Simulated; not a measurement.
# Sr2RuO4, PBE with spin-orbit coupling: a self-consistent calculation at fixed positions

Program: an electronic-structure code (development build), plane waves with its own PAW datasets. The cell matches entry 2001493 of the Crystallography Open Database, at 1.043 times its volume per atom.

## Input

Lengths are in Å, energies in eV and positions fractional. Keys for the starting density, mixing and convergence are left out.

```yaml
crystal:
  lattice:
    - [0.0, 3.914842, 0.0]
    - [3.914842, 0.0, 0.0]
    - [1.957421, 1.957421, -6.454424]
  atoms:
    - { symbol: Sr, position: [0.14684, 0.14684, 0.70632] }
    - { symbol: Sr, position: [0.85316, 0.85316, 0.29368] }
    - { symbol: Ru, position: [0.5, 0.5, 0.0], spin: 2, spin_axis: [0.0, 1.0, 0.0] }
    - { symbol: O, position: [0.5, 0.0, 0.0] }
    - { symbol: O, position: [0.0, 0.5, 0.0] }
    - { symbol: O, position: [0.3381, 0.3381, 0.3238] }
    - { symbol: O, position: [0.6619, 0.6619, 0.6762] }
kpoints:
  mp_grid: { grid: [5, 5, 3], shift: [0.5, 0.5, 0.0] }
magnetization:
  noncollinear: true
  spin_orbit: true
scf:
  occupations: { method: fermi_dirac, width: 0.0341 }
hamiltonian:
  pseudopotentials: { kind: paw_fr }
  xc: pbe
basis:
  ecutwfc: 420
```

## Result

- Free energy: -15244.4324 eV per cell, -2177.7761 eV per atom (its zero depends on the PAW datasets)
- Energy extrapolated to zero smearing: -15244.4275 eV per cell
- Valence electrons: 60
- k-points at the start of the run: 38
- Spin: spinor wavefunctions
- Total spin moment of the cell: about (0.0, 1.4, 0.0) μB

Electrons near each atom are the smooth valence density's integral over a sphere (radii in Å: Sr 1.40, Ru 1.40, O 0.95). The spheres may overlap, only waves up to 11 Å⁻¹ are summed, and the values aren't ionic charges. The spin moments are the program's own, under a smooth weight round each atom that overlaps its neighbours', so an atom can show some of a neighbour's spin and they needn't add up to the total.

| Atom | Electrons | Spin moment (x, y, z), μB |
|---|---|---|
| Sr 1 | 8.07 | 0.00, 0.01, 0.00 |
| Sr 2 | 8.07 | 0.00, 0.01, 0.00 |
| Ru 3 | 15.72 | 0.00, 0.85, 0.00 |
| O 4 | 5.74 | 0.00, 0.24, 0.00 |
| O 5 | 5.74 | 0.00, 0.24, 0.00 |
| O 6 | 5.62 | 0.00, 0.06, 0.00 |
| O 7 | 5.62 | 0.00, 0.06, 0.00 |

Long-wave Fourier components of the smooth valence density, as its integral over the cell times exp(-iG·r), in electrons:

| h k l | d, Å | Re | Im |
|---|---|---|---|
| 0 0 1 | 6.454 | 15.9 | 0.00 |
| 0 1 0 | 3.746 | -9.47 | 0.00 |
| 0 1 1 | 3.746 | -9.47 | 0.00 |
| 1 0 0 | 3.746 | -9.47 | 0.00 |
| 1 0 1 | 3.746 | -9.47 | 0.00 |
| 0 0 2 | 3.227 | 5.03 | 0.00 |
| 0 1 2 | 2.896 | -8.59 | 0.00 |
| 0 1 -1 | 2.896 | -8.59 | 0.00 |
| 1 0 2 | 2.896 | -8.59 | 0.00 |
| 1 0 -1 | 2.896 | -8.59 | 0.00 |
| 1 1 1 | 2.768 | 17.3 | 0.00 |
| 1 -1 0 | 2.768 | 17.3 | 0.00 |
| 1 1 0 | 2.544 | -5.52 | 0.00 |
| 1 1 2 | 2.544 | -5.52 | 0.00 |

This state isn't known to be the ground state.
